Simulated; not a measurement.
# O8Be6Na2, a composed functional: a self-consistent calculation at fixed positions

Program: an electronic-structure code (development build), plane waves with its own PAW datasets. The cell is a known structure type with other elements put in, then strained and with its atoms displaced. It was generated, and needn't be a real material.

## Input

Lengths are in Å, energies in eV and positions fractional. Keys for the starting density, mixing and convergence are left out.

```yaml
crystal:
  lattice:
    - [4.258144, 0.014363, 0.030527]
    - [-2.116633, 3.703951, -0.012268]
    - [0.059312, 0.006721, 8.266678]
  atoms:
    - { symbol: O, position: [0.652294, 0.337663, 0.243475] }
    - { symbol: O, position: [0.353981, 0.673556, 0.742746] }
    - { symbol: Be, position: [0.988963, 0.965832, 0.999909] }
    - { symbol: Be, position: [0.980905, 0.980628, 0.509952] }
    - { symbol: O, position: [0.65121, 0.022453, 0.989136] }
    - { symbol: O, position: [0.349903, 0.35674, 0.496135] }
    - { symbol: O, position: [0.990784, 0.651082, 0.990298] }
    - { symbol: O, position: [0.642705, 0.00126, 0.498066] }
    - { symbol: O, position: [0.339172, 0.344112, 0.016183] }
    - { symbol: O, position: [0.008142, 0.66926, 0.491605] }
    - { symbol: Na, position: [0.334931, 0.658037, 0.249165] }
    - { symbol: Na, position: [0.665919, 0.309917, 0.739039] }
    - { symbol: Be, position: [0.346655, 0.645494, 0.568019] }
    - { symbol: Be, position: [0.370826, 0.689726, 0.930393] }
    - { symbol: Be, position: [0.665482, 0.329469, 0.059165] }
    - { symbol: Be, position: [0.652969, 0.318146, 0.429203] }
kpoints:
  mp_grid: { grid: [5, 5, 2], shift: [0.5, 0.5, 0.5] }
magnetization:
  spin_polarized: false
scf:
  occupations: { method: fermi_dirac }
  lower_state_search: "off"
hamiltonian:
  pseudopotentials: { kind: paw }
  xc: { exchange: { rpbe: 0.79, slater: 0.21 }, correlation: pbesol }
basis:
  ecutwfc: 420
```

## Result

- Free energy: -8059.1110 eV per cell, -503.6944 eV per atom (its zero depends on the PAW datasets)
- Energy extrapolated to zero smearing: -8058.9612 eV per cell
- Valence electrons: 78
- k-points at the start of the run: 25
- Spin: not polarised

Electrons near each atom are the smooth valence density's integral over a sphere (radii in Å: O 0.95, Be 1.31, Na 1.40). The spheres may overlap, only waves up to 11 Å⁻¹ are summed, and the values aren't ionic charges.

| Atom | Electrons |
|---|---|
| O 1 | 5.74 |
| O 2 | 5.79 |
| Be 3 | 5.60 |
| Be 4 | 5.57 |
| O 5 | 6.05 |
| O 6 | 6.03 |
| O 7 | 6.03 |
| O 8 | 6.01 |
| O 9 | 5.92 |
| O 10 | 5.95 |
| Na 11 | 8.47 |
| Na 12 | 8.48 |
| Be 13 | 7.15 |
| Be 14 | 6.17 |
| Be 15 | 7.41 |
| Be 16 | 6.56 |

Long-wave Fourier components of the smooth valence density, as its integral over the cell times exp(-iG·r), in electrons:

| h k l | d, Å | Re | Im |
|---|---|---|---|
| 0 0 1 | 8.266 | -0.56 | -0.21 |
| 0 0 2 | 4.133 | 10.8 | -0.77 |
| 0 1 0 | 3.711 | -13.0 | -0.60 |
| 1 0 0 | 3.704 | -15.4 | 0.14 |
| 1 -1 0 | 3.683 | -13.7 | 0.11 |
| 1 0 1 | 3.397 | -3.31 | 0.58 |
| 0 1 1 | 3.388 | 2.45 | 1.22 |
| 0 1 -1 | 3.384 | -2.29 | -2.97 |
| 1 -1 1 | 3.378 | 1.50 | -2.54 |
| 1 0 -1 | 3.364 | 4.78 | 0.47 |
| 1 -1 -1 | 3.349 | -1.87 | 1.63 |
| 1 0 2 | 2.777 | 9.86 | 1.69 |
| 1 -1 2 | 2.765 | 8.77 | -2.15 |
| 0 1 2 | 2.763 | 7.35 | 1.51 |

This state isn't known to be the ground state.
